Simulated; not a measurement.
# LiIO3, a composed functional: a self-consistent calculation at fixed positions

Program: an electronic-structure code (development build), plane waves with its own PAW datasets. The cell is a known structure type with other elements put in, then strained and with its atoms displaced. It was generated, and needn't be a real material.

## Input

Lengths are in Å, energies in eV and positions fractional. Keys for the starting density, mixing and convergence are left out.

```yaml
crystal:
  lattice:
    - [4.013972, -0.028073, -0.03151]
    - [-0.028073, 4.067611, -0.015044]
    - [-0.03151, -0.015044, 4.063875]
  atoms:
    - { symbol: Li, position: [0.016091, 0.04739, 0.012531] }
    - { symbol: I, position: [0.494265, 0.518352, 0.502924] }
    - { symbol: O, position: [0.483915, 0.55595, 0.953632] }
    - { symbol: O, position: [0.004566, 0.496886, 0.479547] }
    - { symbol: O, position: [0.468832, 0.992604, 0.508714] }
kpoints:
  mp_grid: { grid: [5, 5, 5], shift: [0.0, 0.5, 0.5] }
magnetization:
  spin_polarized: false
scf:
  occupations: { method: fermi_dirac }
  lower_state_search: "off"
hamiltonian:
  pseudopotentials: { kind: paw }
  xc: { exchange: r2scan, correlation: pbe }
basis:
  ecutwfc: 500
```

## Result

- Free energy: -9433.4214 eV per cell, -1886.6843 eV per atom (its zero depends on the PAW datasets)
- Energy extrapolated to zero smearing: -9433.4213 eV per cell
- Valence electrons: 38
- k-points at the start of the run: 63
- Spin: not polarised

Electrons near each atom are the smooth valence density's integral over a sphere (radii in Å: Li 1.40, I 1.40, O 0.95). The spheres may overlap, only waves up to 11 Å⁻¹ are summed, and the values aren't ionic charges.

| Atom | Electrons |
|---|---|
| Li 1 | 2.19 |
| I 2 | 15.72 |
| O 3 | 5.83 |
| O 4 | 5.79 |
| O 5 | 5.79 |

Long-wave Fourier components of the smooth valence density, as the integral over the cell of the density times exp(-iG·r), in electrons:

| h k l | d, Å | Re | Im |
|---|---|---|---|
| 0 1 0 | 4.067 | -14.9 | 2.70 |
| 0 0 1 | 4.063 | -15.4 | 1.12 |
| 1 0 0 | 4.013 | -15.0 | -2.33 |
| 0 1 -1 | 2.885 | 7.58 | 0.42 |
| 1 0 -1 | 2.878 | 6.71 | 3.03 |
| 1 -1 0 | 2.877 | 6.22 | 3.18 |
| 0 1 1 | 2.864 | 6.41 | -0.86 |
| 1 1 0 | 2.837 | 6.52 | -3.51 |
| 1 0 1 | 2.833 | 6.95 | -1.63 |
| 1 -1 -1 | 2.354 | 4.75 | -0.15 |
| 1 1 -1 | 2.344 | 3.99 | -1.34 |
| 1 -1 1 | 2.341 | 3.83 | 2.26 |
| 1 1 1 | 2.308 | 4.50 | 1.24 |
| 0 2 0 | 2.034 | 16.4 | -3.88 |

This state isn't known to be the ground state.
